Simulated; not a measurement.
# Sb2Ag2Mg2, r2SCAN with spin-orbit coupling: a self-consistent calculation at fixed positions

Program: an electronic-structure code (development build), plane waves with its own PAW datasets. The cell is strained, with displaced atoms. It was generated, and needn't be a real material.

## Input

Lengths are in Å, energies in eV and positions fractional. Keys for the starting density, mixing and convergence are left out.

```yaml
crystal:
  lattice:
    - [4.569223, 0.01152, -0.001808]
    - [0.01152, 4.559153, 0.013953]
    - [-0.002818, 0.021749, 7.098764]
  atoms:
    - { symbol: Sb, position: [0.273307, 0.280052, 0.72243] }
    - { symbol: Sb, position: [0.752351, 0.776599, 0.249707] }
    - { symbol: Ag, position: [0.741035, 0.246307, 0.025127] }
    - { symbol: Ag, position: [0.215014, 0.738644, 0.999357] }
    - { symbol: Mg, position: [0.235676, 0.264084, 0.327172] }
    - { symbol: Mg, position: [0.76312, 0.739319, 0.664891] }
kpoints:
  mp_grid: { grid: [4, 4, 3], shift: [0.0, 0.5, 0.0] }
magnetization:
  noncollinear: true
  spin_orbit: true
scf:
  occupations: { method: fermi_dirac }
hamiltonian:
  pseudopotentials: { kind: paw_fr }
  xc: r2scan
basis:
  ecutwfc: 500
```

## Result

- Free energy: -32022.8536 eV per cell, -5337.1423 eV per atom (its zero depends on the PAW datasets)
- Energy extrapolated to zero smearing: -32022.8410 eV per cell
- Valence electrons: 88
- k-points at the start of the run: 24
- Spin: spinor wavefunctions, with every site's spin moment under 0.01 μB

Electrons near each atom are the smooth valence density's integral over a sphere (radii in Å: Sb 1.40, Ag 1.40, Mg 1.40). The spheres may overlap, only waves up to 11 Å⁻¹ are summed, and the values aren't ionic charges.

| Atom | Electrons |
|---|---|
| Sb 1 | 13.15 |
| Sb 2 | 13.21 |
| Ag 3 | 18.05 |
| Ag 4 | 18.03 |
| Mg 5 | 8.69 |
| Mg 6 | 8.64 |

Long-wave Fourier components of the smooth valence density, as the integral over the cell of the density times exp(-iG·r), in electrons:

| h k l | d, Å | Re | Im |
|---|---|---|---|
| 0 0 1 | 7.099 | 23.6 | -3.09 |
| 1 0 0 | 4.569 | 2.44 | 0.45 |
| 0 1 0 | 4.559 | -2.31 | 0.00 |
| 0 1 1 | 3.847 | 5.25 | -2.03 |
| 1 0 -1 | 3.844 | -7.98 | 3.26 |
| 1 0 1 | 3.841 | 12.0 | 0.03 |
| 0 1 -1 | 3.825 | -4.74 | 5.28 |
| 0 0 2 | 3.549 | -0.06 | -8.17 |
| 1 1 0 | 3.236 | -6.64 | 9.81 |
| 1 -1 0 | 3.219 | 6.54 | -0.38 |
| 1 1 1 | 2.948 | 31.3 | 2.77 |
| 1 1 -1 | 2.940 | 33.6 | 5.29 |
| 1 -1 -1 | 2.937 | -35.7 | -4.08 |
| 1 -1 1 | 2.926 | -29.8 | -0.63 |

This state isn't known to be the ground state.
